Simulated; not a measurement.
# TePr2Na2O6, PBE: a self-consistent calculation at fixed positions

Program: an electronic-structure code (development build), plane waves with its own PAW datasets. The cell is a known structure type with other elements put in, at an estimated volume. It was generated, and needn't be a real material.

## Input

Lengths are in Å, energies in eV and positions fractional. Keys for the starting density, mixing and convergence are left out.

```yaml
crystal:
  lattice:
    - [3.063374, 4.657473, 0.0]
    - [3.063374, -4.657473, 0.0]
    - [2.56688, 0.0, -5.836447]
  atoms:
    - { symbol: Te, position: [0.0, 0.0, 0.0] }
    - { symbol: Pr, position: [0.66475, 0.33525, 0.0] }
    - { symbol: Pr, position: [0.33525, 0.66475, 0.0] }
    - { symbol: Na, position: [0.18392, 0.81608, 0.5] }
    - { symbol: Na, position: [0.81608, 0.18392, 0.5] }
    - { symbol: O, position: [0.3568, 0.0304, 0.7879] }
    - { symbol: O, position: [0.9696, 0.6432, 0.2121] }
    - { symbol: O, position: [0.6432, 0.9696, 0.2121] }
    - { symbol: O, position: [0.0304, 0.3568, 0.7879] }
    - { symbol: O, position: [0.7574, 0.7574, 0.836] }
    - { symbol: O, position: [0.2426, 0.2426, 0.164] }
kpoints:
  mp_grid: { grid: [4, 4, 3], shift: [0.5, 0.5, 0.0] }
magnetization:
  spin_polarized: false
scf:
  occupations: { method: fermi_dirac, width: 0.0369 }
  lower_state_search: "off"
hamiltonian:
  pseudopotentials: { kind: paw }
  xc: pbe
basis:
  ecutwfc: 420
```

## Result

- Free energy: -27230.0315 eV per cell, -2475.4574 eV per atom (its zero depends on the PAW datasets)
- Energy extrapolated to zero smearing: -27229.9593 eV per cell
- Valence electrons: 96
- k-points at the start of the run: 16
- Spin: not polarised

Electrons near each atom are the smooth valence density's integral over a sphere (radii in Å: Te 1.40, Pr 1.40, Na 1.40, O 0.95). The spheres may overlap, only waves up to 11 Å⁻¹ are summed, and the values aren't ionic charges.

| Atom | Electrons |
|---|---|
| Te 1 | 14.53 |
| Pr 2 | 11.04 |
| Pr 3 | 11.04 |
| Na 4 | 8.28 |
| Na 5 | 8.28 |
| O 6 | 5.73 |
| O 7 | 5.73 |
| O 8 | 5.73 |
| O 9 | 5.73 |
| O 10 | 5.79 |
| O 11 | 5.79 |

Long-wave Fourier components of the smooth valence density, as its integral over the cell times exp(-iG·r), in electrons:

| h k l | d, Å | Re | Im |
|---|---|---|---|
| 0 0 1 | 5.836 | 28.6 | 0.00 |
| 0 1 0 | 4.805 | 13.8 | 0.00 |
| 1 0 0 | 4.805 | 13.8 | 0.00 |
| 1 -1 0 | 4.657 | -5.76 | 0.00 |
| 0 1 1 | 4.561 | -0.79 | 0.00 |
| 1 0 1 | 4.561 | -0.79 | 0.00 |
| 1 -1 1 | 3.640 | 16.3 | 0.00 |
| 1 -1 -1 | 3.640 | 16.3 | 0.00 |
| 0 1 -1 | 3.206 | -2.02 | 0.00 |
| 1 0 -1 | 3.206 | -2.02 | 0.00 |
| 1 1 1 | 3.052 | 10.6 | 0.00 |
| 0 1 2 | 2.994 | 1.53 | 0.00 |
| 1 0 2 | 2.994 | 1.53 | 0.00 |
| 0 0 2 | 2.918 | 13.2 | 0.00 |

This state isn't known to be the ground state.
